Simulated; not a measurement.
# Si8Tm4, a composed functional: a self-consistent calculation at fixed positions

Program: an electronic-structure code (development build), plane waves with its own PAW datasets. The cell is a known structure type with other elements put in, then strained and with its atoms displaced. It was generated, and needn't be a real material.

## Input

Lengths are in Å, energies in eV and positions fractional. Keys for the starting density, mixing and convergence are left out.

```yaml
crystal:
  lattice:
    - [6.349995, 0.159653, -0.084278]
    - [0.159653, 6.405723, 0.00844]
    - [-0.084278, 0.00844, 6.230678]
  atoms:
    - { symbol: Si, position: [0.078873, 0.081461, 0.105837] }
    - { symbol: Si, position: [0.176423, 0.846897, 0.351101] }
    - { symbol: Si, position: [0.409195, 0.909956, 0.567932] }
    - { symbol: Si, position: [0.32784, 0.165393, 0.842085] }
    - { symbol: Si, position: [0.59863, 0.394586, 0.928722] }
    - { symbol: Si, position: [0.662756, 0.662106, 0.670466] }
    - { symbol: Si, position: [0.912617, 0.567198, 0.408567] }
    - { symbol: Si, position: [0.833589, 0.352357, 0.155097] }
    - { symbol: Tm, position: [0.378117, 0.395394, 0.3839] }
    - { symbol: Tm, position: [0.873004, 0.137181, 0.625375] }
    - { symbol: Tm, position: [0.122348, 0.621421, 0.890771] }
    - { symbol: Tm, position: [0.615191, 0.886552, 0.12554] }
kpoints:
  mp_grid: { grid: [3, 3, 3], shift: [0.0, 0.5, 0.0] }
magnetization:
  spin_polarized: false
scf:
  occupations: { method: fermi_dirac, width: 0.0366 }
  lower_state_search: standard
hamiltonian:
  pseudopotentials: { kind: paw }
  xc: { exchange: r2scan, correlation: pbesol }
basis:
  ecutwfc: 500
```

## Result

- Free energy: -56866.7510 eV per cell, -4738.8959 eV per atom (its zero depends on the PAW datasets)
- Energy extrapolated to zero smearing: -56866.6228 eV per cell
- Valence electrons: 124
- k-points at the start of the run: 14
- Spin: not polarised

Electrons near each atom are the smooth valence density's integral over a sphere (radii in Å: Si 1.40, Tm 1.40). The spheres may overlap, only waves up to 11 Å⁻¹ are summed, and the values aren't ionic charges.

| Atom | Electrons |
|---|---|
| Si 1 | 3.68 |
| Si 2 | 3.89 |
| Si 3 | 3.81 |
| Si 4 | 3.54 |
| Si 5 | 3.81 |
| Si 6 | 3.57 |
| Si 7 | 3.63 |
| Si 8 | 4.01 |
| Tm 9 | 20.82 |
| Tm 10 | 20.80 |
| Tm 11 | 20.80 |
| Tm 12 | 20.81 |

Long-wave Fourier components of the smooth valence density, as its integral over the cell times exp(-iG·r), in electrons:

| h k l | d, Å | Re | Im |
|---|---|---|---|
| 0 1 0 | 6.400 | -2.32 | -0.99 |
| 1 0 0 | 6.342 | -0.99 | -0.11 |
| 0 0 1 | 6.229 | 0.49 | -1.41 |
| 1 1 0 | 4.622 | 2.13 | 27.6 |
| 1 0 -1 | 4.505 | 2.69 | -29.7 |
| 0 1 1 | 4.472 | 4.45 | 29.0 |
| 0 1 -1 | 4.455 | -1.25 | 29.4 |
| 1 -1 0 | 4.396 | -4.83 | 31.2 |
| 1 0 1 | 4.386 | 0.16 | 28.9 |
| 1 1 -1 | 3.742 | -24.6 | -17.1 |
| 1 1 1 | 3.682 | -22.9 | 21.2 |
| 1 -1 -1 | 3.628 | -24.3 | 16.8 |
| 1 -1 1 | 3.556 | -22.3 | -20.1 |
| 0 2 0 | 3.200 | 5.19 | 0.18 |

This state isn't known to be the ground state.
